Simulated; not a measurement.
# Sr3Sb4Li4, PBE: a self-consistent calculation at fixed positions

Program: an electronic-structure code (development build), plane waves with its own PAW datasets. The cell is strained, with displaced atoms. It was generated, and needn't be a real material.

## Input

Lengths are in Å, energies in eV and positions fractional. Keys for the starting density, mixing and convergence are left out.

```yaml
crystal:
  lattice:
    - [-0.048615, 4.819411, 0.005789]
    - [-0.050113, 0.008898, 7.434862]
    - [7.958297, 2.326357, -3.767456]
  atoms:
    - { symbol: Sr, position: [0.49297, 0.002746, 0.004357] }
    - { symbol: Sb, position: [0.010456, 0.314971, 0.994061] }
    - { symbol: Sb, position: [0.994084, 0.69238, 0.992826] }
    - { symbol: Sb, position: [0.271491, 0.210723, 0.425106] }
    - { symbol: Sb, position: [0.70557, 0.794265, 0.585059] }
    - { symbol: Sr, position: [0.370696, 0.624607, 0.266067] }
    - { symbol: Sr, position: [0.628398, 0.370558, 0.747874] }
    - { symbol: Li, position: [0.825742, 0.382239, 0.363014] }
    - { symbol: Li, position: [0.19408, 0.011766, 0.630639] }
    - { symbol: Li, position: [0.836978, 0.98491, 0.350793] }
    - { symbol: Li, position: [0.175434, 0.632019, 0.638135] }
kpoints:
  mp_grid: { grid: [4, 3, 3], shift: [0.5, 0.5, 0.5] }
magnetization:
  spin_polarized: false
scf:
  occupations: { method: fermi_dirac }
  lower_state_search: "off"
hamiltonian:
  pseudopotentials: { kind: paw }
  xc: pbe
basis:
  ecutwfc: 420
```

## Result

- Free energy: -37398.9499 eV per cell, -3399.9045 eV per atom (its zero depends on the PAW datasets)
- Energy extrapolated to zero smearing: -37398.9214 eV per cell
- Valence electrons: 102
- k-points at the start of the run: 18
- Spin: not polarised

Electrons near each atom are the smooth valence density's integral over a sphere (radii in Å: Sr 1.40, Sb 1.40, Li 1.40). The spheres may overlap, only waves up to 11 Å⁻¹ are summed, and the values aren't ionic charges.

| Atom | Electrons |
|---|---|
| Sr 1 | 8.04 |
| Sb 2 | 13.21 |
| Sb 3 | 13.21 |
| Sb 4 | 13.21 |
| Sb 5 | 13.21 |
| Sr 6 | 8.02 |
| Sr 7 | 8.03 |
| Li 8 | 2.67 |
| Li 9 | 2.71 |
| Li 10 | 2.67 |
| Li 11 | 2.69 |

Long-wave Fourier components of the smooth valence density, as its integral over the cell times exp(-iG·r), in electrons:

| h k l | d, Å | Re | Im |
|---|---|---|---|
| 0 0 1 | 7.956 | 3.97 | 1.54 |
| 0 1 -1 | 6.770 | -4.84 | 0.15 |
| 0 1 0 | 6.701 | -4.79 | 0.02 |
| 1 0 0 | 4.638 | 6.53 | -1.21 |
| 1 0 1 | 4.587 | 4.16 | 0.52 |
| 0 1 -2 | 4.345 | -10.5 | 1.59 |
| 0 1 1 | 4.291 | -11.1 | -0.14 |
| 1 1 0 | 4.048 | -22.4 | -1.06 |
| 1 -1 1 | 4.040 | -20.0 | -2.52 |
| 0 0 2 | 3.978 | 25.9 | 1.67 |
| 0 2 -1 | 3.717 | 16.6 | 2.56 |
| 1 1 -1 | 3.643 | 1.89 | 2.43 |
| 1 -1 0 | 3.616 | 3.77 | 0.82 |
| 1 0 -1 | 3.603 | 28.6 | 0.88 |

This state isn't known to be the ground state.
